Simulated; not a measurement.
# AuLu, LDA: a self-consistent calculation at fixed positions

Program: an electronic-structure code (development build), plane waves with its own PAW datasets. The cell is a known structure type with other elements put in, at an estimated volume. It was generated, and needn't be a real material.

## Input

Lengths are in Å, energies in eV and positions fractional. Keys for the starting density, mixing and convergence are left out.

```yaml
crystal:
  lattice:
    - [3.558065, 0.0, 0.0]
    - [0.0, 3.558065, 0.0]
    - [0.0, 0.0, 3.558065]
  atoms:
    - { symbol: Au, position: [0.0, 0.0, 0.0] }
    - { symbol: Lu, position: [0.5, 0.5, 0.5] }
kpoints:
  mp_grid: { grid: [5, 5, 5], shift: [0.5, 0.5, 0.5] }
magnetization:
  spin_polarized: false
scf:
  occupations: { method: methfessel_paxton, width: 0.0324 }
  lower_state_search: "off"
hamiltonian:
  pseudopotentials: { kind: paw }
  xc: lda
basis:
  ecutwfc: 420
```

## Result

- Free energy: -27359.5103 eV per cell, -13679.7552 eV per atom (its zero depends on the PAW datasets)
- Energy extrapolated to zero smearing: -27359.5102 eV per cell
- Valence electrons: 44
- k-points at the start of the run: 10
- Spin: not polarised

Electrons near each atom are the smooth valence density's integral over a sphere (radii in Å: Au 1.40, Lu 1.40). The spheres may overlap, only waves up to 11 Å⁻¹ are summed, and the values aren't ionic charges.

| Atom | Electrons |
|---|---|
| Au 1 | 17.91 |
| Lu 2 | 22.83 |

Long-wave Fourier components of the smooth valence density, as its integral over the cell times exp(-iG·r), in electrons:

| h k l | d, Å | Re | Im |
|---|---|---|---|
| 0 0 1 | 3.558 | -5.35 | 0.00 |
| 0 1 0 | 3.558 | -5.35 | 0.00 |
| 1 0 0 | 3.558 | -5.35 | 0.00 |
| 0 1 1 | 2.516 | 25.0 | 0.00 |
| 0 1 -1 | 2.516 | 25.0 | 0.00 |
| 1 0 1 | 2.516 | 25.0 | 0.00 |
| 1 0 -1 | 2.516 | 25.0 | 0.00 |
| 1 1 0 | 2.516 | 25.0 | 0.00 |
| 1 -1 0 | 2.516 | 25.0 | 0.00 |
| 1 1 1 | 2.054 | -5.68 | 0.00 |
| 1 1 -1 | 2.054 | -5.68 | 0.00 |
| 1 -1 1 | 2.054 | -5.68 | 0.00 |
| 1 -1 -1 | 2.054 | -5.68 | 0.00 |
| 0 0 2 | 1.779 | 16.6 | 0.00 |

This state isn't known to be the ground state.
